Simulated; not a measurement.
# P2Rh2Be, r2SCAN: a self-consistent calculation at fixed positions

Program: an electronic-structure code (development build), plane waves with its own PAW datasets. The cell is a known structure type with other elements put in, at an estimated volume. It was generated, and needn't be a real material.

## Input

Lengths are in Å, energies in eV and positions fractional. Keys for the starting density, mixing and convergence are left out.

```yaml
crystal:
  lattice:
    - [0.0, 3.443017, 0.0]
    - [3.443017, 0.0, 0.0]
    - [1.721509, 1.721509, -5.484746]
  atoms:
    - { symbol: P, position: [0.3523, 0.3523, 0.2954] }
    - { symbol: P, position: [0.6477, 0.6477, 0.7046] }
    - { symbol: Rh, position: [0.75, 0.25, 0.5] }
    - { symbol: Rh, position: [0.25, 0.75, 0.5] }
    - { symbol: Be, position: [0.0, 0.0, 0.0] }
kpoints:
  mp_grid: { grid: [6, 6, 4], shift: [0.0, 0.0, 0.0] }
magnetization:
  spin_polarized: false
scf:
  occupations: { method: fermi_dirac }
  lower_state_search: "off"
hamiltonian:
  pseudopotentials: { kind: paw }
  xc: r2scan
basis:
  ecutwfc: 500
```

## Result

- Free energy: -14435.7489 eV per cell, -2887.1498 eV per atom (its zero depends on the PAW datasets)
- Energy extrapolated to zero smearing: -14435.7207 eV per cell
- Valence electrons: 46
- k-points at the start of the run: 47
- Spin: not polarised

Electrons near each atom are the smooth valence density's integral over a sphere (radii in Å: P 1.39, Rh 1.40, Be 1.31). The spheres may overlap, only waves up to 11 Å⁻¹ are summed, and the values aren't ionic charges.

| Atom | Electrons |
|---|---|
| P 1 | 6.80 |
| P 2 | 6.80 |
| Rh 3 | 18.17 |
| Rh 4 | 18.17 |
| Be 5 | 1.16 |

Long-wave Fourier components of the smooth valence density, as its integral over the cell times exp(-iG·r), in electrons:

| h k l | d, Å | Re | Im |
|---|---|---|---|
| 0 0 1 | 5.485 | -30.0 | 0.00 |
| 0 1 0 | 3.285 | -2.09 | 0.00 |
| 0 1 1 | 3.285 | -2.09 | 0.00 |
| 1 0 0 | 3.285 | -2.09 | 0.00 |
| 1 0 1 | 3.285 | -2.09 | 0.00 |
| 0 0 2 | 2.742 | 17.7 | 0.00 |
| 0 1 2 | 2.507 | 2.28 | 0.00 |
| 0 1 -1 | 2.507 | 2.28 | 0.00 |
| 1 0 2 | 2.507 | 2.28 | 0.00 |
| 1 0 -1 | 2.507 | 2.28 | 0.00 |
| 1 1 1 | 2.435 | -15.5 | 0.00 |
| 1 -1 0 | 2.435 | -15.5 | 0.00 |
| 1 1 0 | 2.225 | 15.2 | 0.00 |
| 1 1 2 | 2.225 | 15.2 | 0.00 |

This state isn't known to be the ground state.
